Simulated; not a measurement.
# Zr4P2, r2SCAN: a self-consistent calculation at fixed positions

Program: an electronic-structure code (development build), plane waves with its own PAW datasets. The cell is a known structure type with other elements put in, at an estimated volume. It was generated, and needn't be a real material.

## Input

Lengths are in Å, energies in eV and positions fractional. Keys for the starting density, mixing and convergence are left out.

```yaml
crystal:
  lattice:
    - [-3.314024, 3.314024, 2.873473]
    - [3.314024, -3.314024, 2.873473]
    - [3.314024, 3.314024, -2.873473]
  atoms:
    - { symbol: Zr, position: [0.6704, 0.1704, 0.8408] }
    - { symbol: Zr, position: [0.1704, 0.3296, 0.5] }
    - { symbol: Zr, position: [0.3296, 0.8296, 0.1592] }
    - { symbol: Zr, position: [0.8296, 0.6704, 0.5] }
    - { symbol: P, position: [0.25, 0.25, 0.0] }
    - { symbol: P, position: [0.75, 0.75, 0.0] }
kpoints:
  mp_grid: { grid: [4, 4, 4], shift: [0.0, 0.0, 0.0] }
magnetization:
  spin_polarized: false
scf:
  occupations: { method: cold, width: 0.1976 }
  lower_state_search: "off"
hamiltonian:
  pseudopotentials: { kind: paw }
  xc: r2scan
basis:
  ecutwfc: 500
```

## Result

- Free energy: -18304.5330 eV per cell, -3050.7555 eV per atom (its zero depends on the PAW datasets)
- Energy extrapolated to zero smearing: -18304.5258 eV per cell
- Valence electrons: 58
- k-points at the start of the run: 13
- Spin: not polarised

Electrons near each atom are the smooth valence density's integral over a sphere (radii in Å: Zr 1.40, P 1.39). The spheres may overlap, only waves up to 11 Å⁻¹ are summed, and the values aren't ionic charges.

| Atom | Electrons |
|---|---|
| Zr 1 | 9.90 |
| Zr 2 | 9.90 |
| Zr 3 | 9.90 |
| Zr 4 | 9.90 |
| P 5 | 4.65 |
| P 6 | 4.65 |

Long-wave Fourier components of the smooth valence density, as its integral over the cell times exp(-iG·r), in electrons:

| h k l | d, Å | Re | Im |
|---|---|---|---|
| 0 0 1 | 4.687 | -1.54 | 0.00 |
| 1 -1 0 | 4.687 | -1.54 | 0.00 |
| 1 -1 1 | 3.314 | -9.76 | 0.00 |
| 1 -1 -1 | 3.314 | -9.76 | 0.00 |
| 1 1 -1 | 2.873 | 19.0 | 0.00 |
| 0 1 1 | 2.634 | 14.5 | 0.00 |
| 0 1 -2 | 2.634 | -14.5 | 0.00 |
| 1 0 1 | 2.634 | -14.5 | 0.00 |
| 1 0 -2 | 2.634 | 14.5 | 0.00 |
| 1 -2 0 | 2.634 | -14.5 | 0.00 |
| 1 -2 1 | 2.634 | 14.5 | 0.00 |
| 2 -1 0 | 2.634 | 14.5 | 0.00 |
| 2 -1 -1 | 2.634 | -14.5 | 0.00 |
| 0 2 -1 | 2.450 | -6.08 | 0.00 |

This state isn't known to be the ground state.
